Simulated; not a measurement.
# O6Si2Sc2, a composed functional: a self-consistent calculation at fixed positions

Program: an electronic-structure code (development build), plane waves with its own PAW datasets. The cell is a known structure type with other elements put in, at an estimated volume. It was generated, and needn't be a real material.

## Input

Lengths are in Å, energies in eV and positions fractional. Keys for the starting density, mixing and convergence are left out.

```yaml
crystal:
  lattice:
    - [5.022114, 0.0, 0.0]
    - [-2.511057, 4.34928, 0.0]
    - [-2.511057, 1.44976, 5.381034]
  atoms:
    - { symbol: O, position: [0.96038, 0.75, 0.75] }
    - { symbol: O, position: [0.25, 0.46038, 0.75] }
    - { symbol: O, position: [0.53962, 0.03962, 0.75] }
    - { symbol: O, position: [0.03962, 0.25, 0.25] }
    - { symbol: O, position: [0.75, 0.53962, 0.25] }
    - { symbol: O, position: [0.46038, 0.96038, 0.25] }
    - { symbol: Si, position: [0.25, 0.75, 0.75] }
    - { symbol: Si, position: [0.75, 0.25, 0.25] }
    - { symbol: Sc, position: [0.0, 0.0, 0.0] }
    - { symbol: Sc, position: [0.5, 0.5, 0.5] }
kpoints:
  mp_grid: { grid: [4, 4, 4], shift: [0.0, 0.0, 0.5] }
magnetization:
  spin_polarized: false
scf:
  occupations: { method: fermi_dirac }
  lower_state_search: "off"
hamiltonian:
  pseudopotentials: { kind: paw }
  xc: { exchange: { rpw86: 0.13, slater: 0.87 }, correlation: lda }
basis:
  ecutwfc: 420
```

## Result

- Free energy: -8791.3032 eV per cell, -879.1303 eV per atom (its zero depends on the PAW datasets)
- Energy extrapolated to zero smearing: -8791.1439 eV per cell
- Valence electrons: 66
- k-points at the start of the run: 10
- Spin: not polarised

Electrons near each atom are the smooth valence density's integral over a sphere (radii in Å: O 0.95, Si 1.40, Sc 1.40). The spheres may overlap, only waves up to 11 Å⁻¹ are summed, and the values aren't ionic charges.

| Atom | Electrons |
|---|---|
| O 1 | 5.95 |
| O 2 | 5.95 |
| O 3 | 5.95 |
| O 4 | 5.95 |
| O 5 | 5.95 |
| O 6 | 5.95 |
| Si 7 | 8.89 |
| Si 8 | 8.89 |
| Sc 9 | 9.70 |
| Sc 10 | 9.70 |

Long-wave Fourier components of the smooth valence density, as its integral over the cell times exp(-iG·r), in electrons:

| h k l | d, Å | Re | Im |
|---|---|---|---|
| 1 0 -1 | 3.829 | 6.58 | 0.00 |
| 1 -1 0 | 3.829 | 6.58 | 0.00 |
| 0 1 1 | 3.829 | 6.58 | 0.00 |
| 0 1 -1 | 2.958 | 19.1 | 0.00 |
| 1 0 1 | 2.958 | 19.1 | 0.00 |
| 1 -1 -2 | 2.958 | 19.1 | 0.00 |
| 0 0 2 | 2.691 | -15.2 | 0.00 |
| 1 1 0 | 2.511 | 0.83 | 0.00 |
| 1 -2 -1 | 2.511 | 0.83 | 0.00 |
| 2 -1 -1 | 2.511 | 0.83 | 0.00 |
| 2 -1 -2 | 2.276 | -17.4 | 0.00 |
| 1 1 1 | 2.276 | -17.4 | 0.00 |
| 1 1 -1 | 2.276 | 17.4 | 0.00 |
| 1 -2 0 | 2.276 | -17.4 | 0.00 |

This state isn't known to be the ground state.
